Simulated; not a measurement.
# Os4Se8, r2SCAN: a self-consistent calculation at fixed positions

Program: an electronic-structure code (development build), plane waves with its own PAW datasets. The cell is strained, with displaced atoms. It was generated, and needn't be a real material.

## Input

Lengths are in Å, energies in eV and positions fractional. Keys for the starting density, mixing and convergence are left out.

```yaml
crystal:
  lattice:
    - [6.046517, -0.038947, -0.012352]
    - [-0.038947, 6.020298, -0.006456]
    - [-0.012352, -0.006456, 6.012324]
  atoms:
    - { symbol: Os, position: [0.986702, 0.989074, 0.990934] }
    - { symbol: Os, position: [0.49951, 0.986638, 0.488702] }
    - { symbol: Os, position: [0.528361, 0.4711, 0.004144] }
    - { symbol: Os, position: [0.006707, 0.512134, 0.499889] }
    - { symbol: Se, position: [0.393777, 0.375014, 0.390952] }
    - { symbol: Se, position: [0.100214, 0.656277, 0.890567] }
    - { symbol: Se, position: [0.888578, 0.114524, 0.624712] }
    - { symbol: Se, position: [0.622188, 0.893979, 0.139176] }
    - { symbol: Se, position: [0.620921, 0.624, 0.636644] }
    - { symbol: Se, position: [0.894715, 0.369549, 0.10803] }
    - { symbol: Se, position: [0.107386, 0.910376, 0.376262] }
    - { symbol: Se, position: [0.36328, 0.107365, 0.891973] }
kpoints:
  mp_grid: { grid: [3, 3, 3], shift: [0.0, 0.5, 0.0] }
magnetization:
  spin_polarized: false
scf:
  occupations: { method: fermi_dirac }
  lower_state_search: "off"
hamiltonian:
  pseudopotentials: { kind: paw }
  xc: r2scan
basis:
  ecutwfc: 500
```

## Result

- Free energy: -89416.1837 eV per cell, -7451.3486 eV per atom (its zero depends on the PAW datasets)
- Energy extrapolated to zero smearing: -89416.1730 eV per cell
- Valence electrons: 192
- k-points at the start of the run: 14
- Spin: not polarised

Electrons near each atom are the smooth valence density's integral over a sphere (radii in Å: Os 1.40, Se 1.40). The spheres may overlap, only waves up to 11 Å⁻¹ are summed, and the values aren't ionic charges.

| Atom | Electrons |
|---|---|
| Os 1 | 15.41 |
| Os 2 | 15.09 |
| Os 3 | 14.93 |
| Os 4 | 14.86 |
| Se 5 | 15.23 |
| Se 6 | 15.43 |
| Se 7 | 15.31 |
| Se 8 | 15.39 |
| Se 9 | 15.28 |
| Se 10 | 15.34 |
| Se 11 | 15.33 |
| Se 12 | 15.26 |

Long-wave Fourier components of the smooth valence density, as the integral over the cell of the density times exp(-iG·r), in electrons:

| h k l | d, Å | Re | Im |
|---|---|---|---|
| 1 0 0 | 6.046 | 3.82 | 3.73 |
| 0 1 0 | 6.020 | 7.30 | 0.17 |
| 0 0 1 | 6.012 | 1.74 | -0.62 |
| 1 -1 0 | 4.294 | 4.00 | -6.79 |
| 1 0 -1 | 4.272 | 3.87 | -0.80 |
| 0 1 -1 | 4.259 | 3.99 | 1.08 |
| 1 0 1 | 4.255 | 2.92 | 5.48 |
| 0 1 1 | 4.249 | -2.80 | -3.51 |
| 1 1 0 | 4.239 | 1.46 | -0.52 |
| 1 -1 -1 | 3.496 | -1.69 | -9.22 |
| 1 -1 1 | 3.492 | 4.25 | -4.42 |
| 1 1 -1 | 3.471 | 3.64 | -3.19 |
| 1 1 1 | 3.457 | 9.17 | 3.31 |
| 2 0 0 | 3.023 | 48.2 | -2.56 |

This state isn't known to be the ground state.
